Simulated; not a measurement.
# Na4Mg2Sn, a composed functional: a self-consistent calculation at fixed positions

Program: an electronic-structure code (development build), plane waves with its own PAW datasets. The cell is a crystal's, with a point defect. It was generated, and needn't be a real material.

## Input

Lengths are in Å, energies in eV and positions fractional. Keys for the starting density, mixing and convergence are left out.

```yaml
crystal:
  lattice:
    - [5.043802, -0.017083, 0.001188]
    - [-2.536695, 4.427155, 0.011921]
    - [0.002376, 0.028897, 10.082212]
  atoms:
    - { symbol: Na, position: [0.385883, 0.741512, 0.582592] }
    - { symbol: Na, position: [0.63927, 0.3147, 0.105893] }
    - { symbol: Na, position: [0.279064, 0.685332, 0.916292] }
    - { symbol: Na, position: [0.680104, 0.336481, 0.413846] }
    - { symbol: Mg, position: [0.935463, 0.937674, 0.228492] }
    - { symbol: Mg, position: [0.945451, 0.022541, 0.764807] }
    - { symbol: Sn, position: [0.70774, 0.317003, 0.762226] }
kpoints:
  mp_grid: { grid: [4, 4, 2], shift: [0.5, 0.5, 0.5] }
magnetization:
  spin_polarized: false
scf:
  occupations: { method: fermi_dirac }
  lower_state_search: "off"
hamiltonian:
  pseudopotentials: { kind: paw }
  xc: { exchange: r2scan, correlation: pbe }
basis:
  ecutwfc: 500
```

## Result

- Free energy: -15844.2734 eV per cell, -2263.4676 eV per atom (its zero depends on the PAW datasets)
- Energy extrapolated to zero smearing: -15844.2208 eV per cell
- Valence electrons: 70
- k-points at the start of the run: 16
- Spin: not polarised

Electrons near each atom are the smooth valence density's integral over a sphere (radii in Å: Na 1.40, Mg 1.40, Sn 1.40). The spheres may overlap, only waves up to 11 Å⁻¹ are summed, and the values aren't ionic charges.

| Atom | Electrons |
|---|---|
| Na 1 | 8.22 |
| Na 2 | 8.26 |
| Na 3 | 8.26 |
| Na 4 | 8.23 |
| Mg 5 | 8.72 |
| Mg 6 | 8.98 |
| Sn 7 | 12.38 |

Long-wave Fourier components of the smooth valence density, as its integral over the cell times exp(-iG·r), in electrons:

| h k l | d, Å | Re | Im |
|---|---|---|---|
| 0 0 1 | 10.082 | 2.58 | 12.1 |
| 0 0 2 | 5.041 | -14.7 | 0.41 |
| 0 1 0 | 4.418 | 0.97 | -6.82 |
| 1 -1 0 | 4.393 | -11.5 | -5.71 |
| 1 0 0 | 4.368 | -2.69 | 16.5 |
| 0 1 1 | 4.055 | -0.75 | -2.36 |
| 0 1 -1 | 4.038 | 1.14 | 0.64 |
| 1 -1 -1 | 4.031 | 9.85 | 8.38 |
| 1 -1 1 | 4.024 | -8.59 | -11.5 |
| 1 0 1 | 4.013 | 7.63 | -3.25 |
| 1 0 -1 | 4.003 | 0.58 | -0.57 |
| 0 0 3 | 3.361 | -9.58 | -8.31 |
| 0 1 2 | 3.332 | -12.2 | 5.05 |
| 1 -1 -2 | 3.316 | -14.8 | 6.02 |

This state isn't known to be the ground state.
